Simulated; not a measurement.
# AuMg, PBE: a self-consistent calculation at fixed positions

Program: an electronic-structure code (development build), plane waves with its own PAW datasets. The cell is a known structure type with other elements put in, then strained and with its atoms displaced. It was generated, and needn't be a real material.

## Input

Lengths are in Å, energies in eV and positions fractional. Keys for the starting density, mixing and convergence are left out.

```yaml
crystal:
  lattice:
    - [3.285773, 0.00438, -0.028466]
    - [0.00438, 3.25789, -0.056581]
    - [-0.028466, -0.056581, 3.392586]
  atoms:
    - { symbol: Au, position: [0.506445, 0.485162, 0.537304] }
    - { symbol: Mg, position: [0.989159, 0.948854, 0.05213] }
kpoints:
  mp_grid: { grid: [6, 6, 5], shift: [0.0, 0.0, 0.5] }
magnetization:
  spin_polarized: false
scf:
  occupations: { method: fermi_dirac }
  lower_state_search: "off"
hamiltonian:
  pseudopotentials: { kind: paw }
  xc: pbe
basis:
  ecutwfc: 420
```

## Result

- Free energy: -15074.2902 eV per cell, -7537.1451 eV per atom (its zero depends on the PAW datasets)
- Energy extrapolated to zero smearing: -15074.2752 eV per cell
- Valence electrons: 29
- k-points at the start of the run: 92
- Spin: not polarised

Electrons near each atom are the smooth valence density's integral over a sphere (radii in Å: Au 1.40, Mg 1.40). The spheres may overlap, only waves up to 11 Å⁻¹ are summed, and the values aren't ionic charges.

| Atom | Electrons |
|---|---|
| Au 1 | 17.86 |
| Mg 2 | 9.03 |

Long-wave Fourier components of the smooth valence density, as its integral over the cell times exp(-iG·r), in electrons:

| h k l | d, Å | Re | Im |
|---|---|---|---|
| 0 0 1 | 3.391 | -5.52 | 0.59 |
| 1 0 0 | 3.285 | -5.27 | 1.02 |
| 0 1 0 | 3.256 | -5.53 | 1.17 |
| 0 1 -1 | 2.390 | 13.7 | 6.77 |
| 1 0 -1 | 2.380 | 14.7 | 4.19 |
| 1 0 1 | 2.340 | 14.6 | -4.02 |
| 1 1 0 | 2.315 | 14.5 | 2.83 |
| 1 -1 0 | 2.310 | 14.7 | -2.72 |
| 0 1 1 | 2.310 | 14.9 | -1.26 |
| 1 1 -1 | 1.945 | -2.14 | 1.83 |
| 1 -1 1 | 1.920 | -1.39 | -0.73 |
| 1 -1 -1 | 1.899 | -0.80 | -0.23 |
| 1 1 1 | 1.881 | -0.65 | 1.48 |
| 0 0 2 | 1.695 | 8.62 | -5.43 |

This state isn't known to be the ground state.
